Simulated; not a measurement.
# Cs2S4Br6, r2SCAN: a self-consistent calculation at fixed positions

Program: an electronic-structure code (development build), plane waves with its own PAW datasets. The cell is a known structure type with other elements put in, then strained and with its atoms displaced. It was generated, and needn't be a real material.

## Input

Lengths are in Å, energies in eV and positions fractional. Keys for the starting density, mixing and convergence are left out.

```yaml
crystal:
  lattice:
    - [0.03529, 4.766215, 0.004643]
    - [8.92017, -2.317117, -0.109184]
    - [3.986902, 0.019755, -8.915341]
  atoms:
    - { symbol: Cs, position: [0.07458, 0.262345, 0.975594] }
    - { symbol: Cs, position: [0.906825, 0.742571, 0.034614] }
    - { symbol: S, position: [0.193133, 0.385338, 0.304381] }
    - { symbol: S, position: [0.831216, 0.613324, 0.680087] }
    - { symbol: Br, position: [0.584841, 0.175579, 0.361504] }
    - { symbol: Br, position: [0.416393, 0.794524, 0.638352] }
    - { symbol: Br, position: [0.703609, 0.387692, 0.557242] }
    - { symbol: Br, position: [0.330266, 0.6076, 0.432049] }
    - { symbol: Br, position: [0.022018, 0.11743, 0.593655] }
    - { symbol: Br, position: [0.930471, 0.889324, 0.390058] }
    - { symbol: S, position: [0.529843, 0.023825, 0.770164] }
    - { symbol: S, position: [0.467207, 0.938136, 0.260545] }
kpoints:
  mp_grid: { grid: [4, 3, 2], shift: [0.0, 0.0, 0.5] }
magnetization:
  spin_polarized: false
scf:
  occupations: { method: gaussian, width: 0.0229 }
  lower_state_search: "off"
hamiltonian:
  pseudopotentials: { kind: paw }
  xc: r2scan
total_charge: 1
basis:
  ecutwfc: 500
```

## Result

- Free energy: -31752.7129 eV per cell, -2646.0594 eV per atom (its zero depends on the PAW datasets)
- Energy extrapolated to zero smearing: -31752.7103 eV per cell
- Valence electrons: 83
- k-points at the start of the run: 12
- Spin: not polarised

Electrons near each atom are the smooth valence density's integral over a sphere (radii in Å: Cs 1.40, S 1.32, Br 1.40). The spheres may overlap, only waves up to 11 Å⁻¹ are summed, and the values aren't ionic charges.

| Atom | Electrons |
|---|---|
| Cs 1 | 6.65 |
| Cs 2 | 6.65 |
| S 3 | 4.89 |
| S 4 | 4.88 |
| Br 5 | 5.86 |
| Br 6 | 5.84 |
| Br 7 | 5.86 |
| Br 8 | 5.86 |
| Br 9 | 5.85 |
| Br 10 | 5.92 |
| S 11 | 4.91 |
| S 12 | 4.94 |

Long-wave Fourier components of the smooth valence density, as its integral over the cell times exp(-iG·r), in electrons:

| h k l | d, Å | Re | Im |
|---|---|---|---|
| 0 0 1 | 8.867 | -18.7 | -1.59 |
| 0 1 0 | 8.115 | 5.47 | 1.25 |
| 0 1 1 | 7.843 | -0.88 | -0.69 |
| 0 1 -1 | 5.028 | 2.56 | 0.20 |
| 0 1 2 | 4.836 | -1.61 | 0.94 |
| 1 0 0 | 4.591 | 1.76 | 2.05 |
| 1 -1 0 | 4.555 | -2.76 | 3.56 |
| 0 2 1 | 4.465 | -0.10 | 1.34 |
| 0 0 2 | 4.434 | 3.24 | 1.12 |
| 1 0 1 | 4.285 | 2.90 | -0.55 |
| 1 -1 -1 | 4.265 | 0.92 | 0.62 |
| 0 2 0 | 4.057 | -5.37 | 0.66 |
| 0 2 2 | 3.922 | -14.6 | 1.43 |
| 1 0 -1 | 3.896 | 12.2 | -1.34 |

This state isn't known to be the ground state.
